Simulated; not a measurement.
# Mg2N2Ca4, BLYP: a self-consistent calculation at fixed positions

Program: an electronic-structure code (development build), plane waves with its own PAW datasets. The cell is a known structure type with other elements put in, at an estimated volume. It was generated, and needn't be a real material.

## Input

Lengths are in Å, energies in eV and positions fractional. Keys for the starting density, mixing and convergence are left out.

```yaml
crystal:
  lattice:
    - [1.71822, 2.976041, 0.0]
    - [-1.71822, 2.976041, 0.0]
    - [0.0, 0.0, 19.660639]
  atoms:
    - { symbol: Mg, position: [0.3333, 0.3334, 0.75] }
    - { symbol: Mg, position: [0.6666, 0.6667, 0.25] }
    - { symbol: "N", position: [0.0, 0.0, 0.0] }
    - { symbol: "N", position: [0.0, 0.0, 0.5] }
    - { symbol: Ca, position: [0.3333, 0.3334, 0.0826] }
    - { symbol: Ca, position: [0.6666, 0.6667, 0.5826] }
    - { symbol: Ca, position: [0.3333, 0.3334, 0.4174] }
    - { symbol: Ca, position: [0.6667, 0.6667, 0.9174] }
kpoints:
  mp_grid: { grid: [6, 6, 1], shift: [0.0, 0.0, 0.0] }
magnetization:
  spin_polarized: false
scf:
  occupations: { method: gaussian, width: 0.0191 }
  lower_state_search: "off"
hamiltonian:
  pseudopotentials: { kind: paw }
  xc: blyp
basis:
  ecutwfc: 420
```

## Result

- Free energy: -11917.6898 eV per cell, -1489.7112 eV per atom (its zero depends on the PAW datasets)
- Energy extrapolated to zero smearing: -11917.6883 eV per cell
- Valence electrons: 70
- k-points at the start of the run: 20
- Spin: not polarised

Electrons near each atom are the smooth valence density's integral over a sphere (radii in Å: Mg 1.40, N 1.02, Ca 1.40). The spheres may overlap, only waves up to 11 Å⁻¹ are summed, and the values aren't ionic charges.

| Atom | Electrons |
|---|---|
| Mg 1 | 8.75 |
| Mg 2 | 8.75 |
| N 3 | 4.62 |
| N 4 | 4.62 |
| Ca 5 | 8.50 |
| Ca 6 | 8.50 |
| Ca 7 | 8.50 |
| Ca 8 | 8.50 |

Long-wave Fourier components of the smooth valence density, as its integral over the cell times exp(-iG·r), in electrons:

| h k l | d, Å | Re | Im |
|---|---|---|---|
| 0 0 2 | 9.830 | 9.72 | 0.00 |
| 0 0 4 | 4.915 | 11.7 | 0.00 |
| 0 0 6 | 3.277 | -30.8 | 0.00 |
| 0 1 0 | 2.976 | -11.2 | 0.01 |
| 1 0 0 | 2.976 | -11.2 | 0.00 |
| 1 1 0 | 2.976 | -11.2 | 0.00 |
| 0 1 1 | 2.942 | 2.54 | 0.00 |
| 0 1 -1 | 2.942 | -2.54 | 0.00 |
| 1 0 1 | 2.942 | 2.54 | 0.00 |
| 1 0 -1 | 2.942 | -2.54 | 0.00 |
| 1 1 1 | 2.942 | -2.54 | 0.00 |
| 1 1 -1 | 2.942 | 2.54 | 0.00 |
| 0 1 2 | 2.848 | 8.14 | 0.00 |
| 0 1 -2 | 2.848 | 8.14 | 0.00 |

This state isn't known to be the ground state.
